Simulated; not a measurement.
# P6Zn6Pr2, a composed functional: a self-consistent calculation at fixed positions

Program: an electronic-structure code (development build), plane waves with its own PAW datasets. The cell is strained, with displaced atoms. It was generated, and needn't be a real material.

## Input

Lengths are in Å, energies in eV and positions fractional. Keys for the starting density, mixing and convergence are left out.

```yaml
crystal:
  lattice:
    - [2.036673, 3.56218, 0.010609]
    - [-2.020502, 3.552843, 0.031942]
    - [-0.105354, 0.121324, 19.893477]
  atoms:
    - { symbol: P, position: [0.333368, 0.306427, 0.595365] }
    - { symbol: P, position: [0.63983, 0.699587, 0.083049] }
    - { symbol: P, position: [0.318056, 0.338687, 0.910214] }
    - { symbol: P, position: [0.658498, 0.709368, 0.414677] }
    - { symbol: Zn, position: [0.357157, 0.339381, 0.139663] }
    - { symbol: Zn, position: [0.632589, 0.678306, 0.634755] }
    - { symbol: Zn, position: [0.346054, 0.327821, 0.365934] }
    - { symbol: Zn, position: [0.667167, 0.679513, 0.871564] }
    - { symbol: Zn, position: [0.308183, 0.337298, 0.75253] }
    - { symbol: Zn, position: [0.650341, 0.663256, 0.25198] }
    - { symbol: P, position: [0.336836, 0.311619, 0.247164] }
    - { symbol: P, position: [0.714978, 0.625966, 0.760088] }
    - { symbol: Pr, position: [0.971972, 0.027014, 0.998135] }
    - { symbol: Pr, position: [0.966017, 0.038597, 0.49619] }
kpoints:
  mp_grid: { grid: [5, 5, 1], shift: [0.5, 0.0, 0.0] }
magnetization:
  spin_polarized: false
scf:
  occupations: { method: fermi_dirac, width: 0.1173 }
  lower_state_search: standard
hamiltonian:
  pseudopotentials: { kind: paw }
  xc: { exchange: r2scan, correlation: pbe }
basis:
  ecutwfc: 500
```

## Result

- Free energy: -38408.3615 eV per cell, -2743.4544 eV per atom (its zero depends on the PAW datasets)
- Energy extrapolated to zero smearing: -38407.9916 eV per cell
- Valence electrons: 128
- k-points at the start of the run: 13
- Spin: not polarised

Electrons near each atom are the smooth valence density's integral over a sphere (radii in Å: P 1.39, Zn 1.40, Pr 1.40). The spheres may overlap, only waves up to 11 Å⁻¹ are summed, and the values aren't ionic charges.

| Atom | Electrons |
|---|---|
| P 1 | 4.61 |
| P 2 | 4.60 |
| P 3 | 4.67 |
| P 4 | 4.70 |
| Zn 5 | 11.35 |
| Zn 6 | 11.24 |
| Zn 7 | 11.26 |
| Zn 8 | 11.44 |
| Zn 9 | 11.41 |
| Zn 10 | 11.33 |
| P 11 | 4.90 |
| P 12 | 4.92 |
| Pr 13 | 10.40 |
| Pr 14 | 10.39 |

Long-wave Fourier components of the smooth valence density, as its integral over the cell times exp(-iG·r), in electrons:

| h k l | d, Å | Re | Im |
|---|---|---|---|
| 0 0 1 | 19.892 | 0.61 | -0.22 |
| 0 0 2 | 9.946 | -5.72 | 2.02 |
| 0 0 3 | 6.630 | -0.31 | 1.28 |
| 0 0 4 | 4.973 | -2.49 | 2.71 |
| 0 0 5 | 3.978 | 1.60 | -0.51 |
| 1 1 0 | 3.557 | -20.2 | -0.63 |
| 1 0 0 | 3.531 | -23.8 | 1.47 |
| 0 1 0 | 3.517 | -19.3 | -2.31 |
| 1 1 1 | 3.509 | 8.50 | -2.14 |
| 1 1 -1 | 3.494 | -8.84 | 3.72 |
| 1 0 -1 | 3.479 | 6.70 | -2.53 |
| 1 0 1 | 3.475 | -5.34 | 4.11 |
| 0 1 1 | 3.473 | -8.56 | 0.91 |
| 0 1 -1 | 3.454 | 6.75 | 1.37 |

This state isn't known to be the ground state.
